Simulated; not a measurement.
# ISb2Se4Mn2, r2SCAN: a self-consistent calculation at fixed positions

Program: an electronic-structure code (development build), plane waves with its own PAW datasets. The cell is a crystal's, with a point defect. It was generated, and needn't be a real material.

## Input

Lengths are in Å, energies in eV and positions fractional. Keys for the starting density, mixing and convergence are left out.

```yaml
crystal:
  lattice:
    - [-0.056104, 4.131289, 0.038469]
    - [6.547986, -2.15822, -0.194526]
    - [0.485195, -0.099408, -10.292054]
  atoms:
    - { symbol: I, position: [0.632505, 0.232289, 0.126145] }
    - { symbol: Sb, position: [0.383931, 0.594149, 0.336962] }
    - { symbol: Sb, position: [0.691709, 0.418959, 0.69227] }
    - { symbol: Se, position: [0.121985, 0.122998, 0.757045] }
    - { symbol: Se, position: [0.91144, 0.873384, 0.265624] }
    - { symbol: Se, position: [0.423192, 0.730313, 0.532071] }
    - { symbol: Se, position: [0.638289, 0.248191, 0.444655] }
    - { symbol: Mn, position: [0.984218, 0.065052, 0.476206] }
    - { symbol: Mn, position: [0.992104, 0.974989, 0.977342] }
  symmetry: { detect: false, time_reversal: true }
kpoints:
  mp_grid: { grid: [5, 3, 2], shift: [0.5, 0.5, 0.5] }
magnetization:
  spin_polarized: true
scf:
  occupations: { method: gaussian, width: 0.1107 }
  lower_state_search: "off"
hamiltonian:
  pseudopotentials: { kind: paw }
  xc: r2scan
total_charge: -1
basis:
  ecutwfc: 500
```

## Result

- Free energy: -50239.6801 eV per cell, -5582.1867 eV per atom (its zero depends on the PAW datasets)
- Energy extrapolated to zero smearing: -50239.6673 eV per cell
- Valence electrons: 142
- k-points at the start of the run: 15
- Spin: collinear
- Total spin moment of the cell: about 1.0 μB

Electrons near each atom are the smooth valence density's integral over a sphere (radii in Å: I 1.40, Sb 1.40, Se 1.40, Mn 1.40). The spheres may overlap, only waves up to 11 Å⁻¹ are summed, and the values aren't ionic charges. The spin moments are the program's own, from other spheres that don't overlap.

| Atom | Electrons | Spin moment, μB |
|---|---|---|
| I 1 | 15.14 | 0.08 |
| Sb 2 | 13.29 | 0.01 |
| Sb 3 | 12.93 | 0.08 |
| Se 4 | 15.10 | 0.00 |
| Se 5 | 15.16 | -0.01 |
| Se 6 | 15.27 | -0.01 |
| Se 7 | 15.26 | 0.02 |
| Mn 8 | 14.26 | -3.85 |
| Mn 9 | 13.74 | 4.34 |

Long-wave Fourier components of the smooth valence density, as its integral over the cell times exp(-iG·r), in electrons:

| h k l | d, Å | Re | Im |
|---|---|---|---|
| 0 0 1 | 10.274 | -31.4 | -12.6 |
| 0 1 0 | 6.503 | 24.3 | -17.2 |
| 0 1 1 | 5.687 | 25.0 | -8.85 |
| 0 1 -1 | 5.321 | -0.49 | -3.59 |
| 0 0 2 | 5.137 | 5.74 | 3.50 |
| 0 1 2 | 4.183 | 5.37 | 7.07 |
| 1 -1 0 | 3.966 | 23.8 | -2.13 |
| 1 0 0 | 3.906 | 3.96 | 15.4 |
| 0 1 -2 | 3.894 | 21.4 | -6.38 |
| 1 -1 -1 | 3.750 | 0.10 | -23.2 |
| 1 0 1 | 3.658 | 27.8 | 9.10 |
| 1 -1 1 | 3.652 | 12.4 | -10.6 |
| 1 0 -1 | 3.644 | 6.25 | -6.19 |
| 0 0 3 | 3.425 | -3.61 | -17.1 |

This state isn't known to be the ground state.
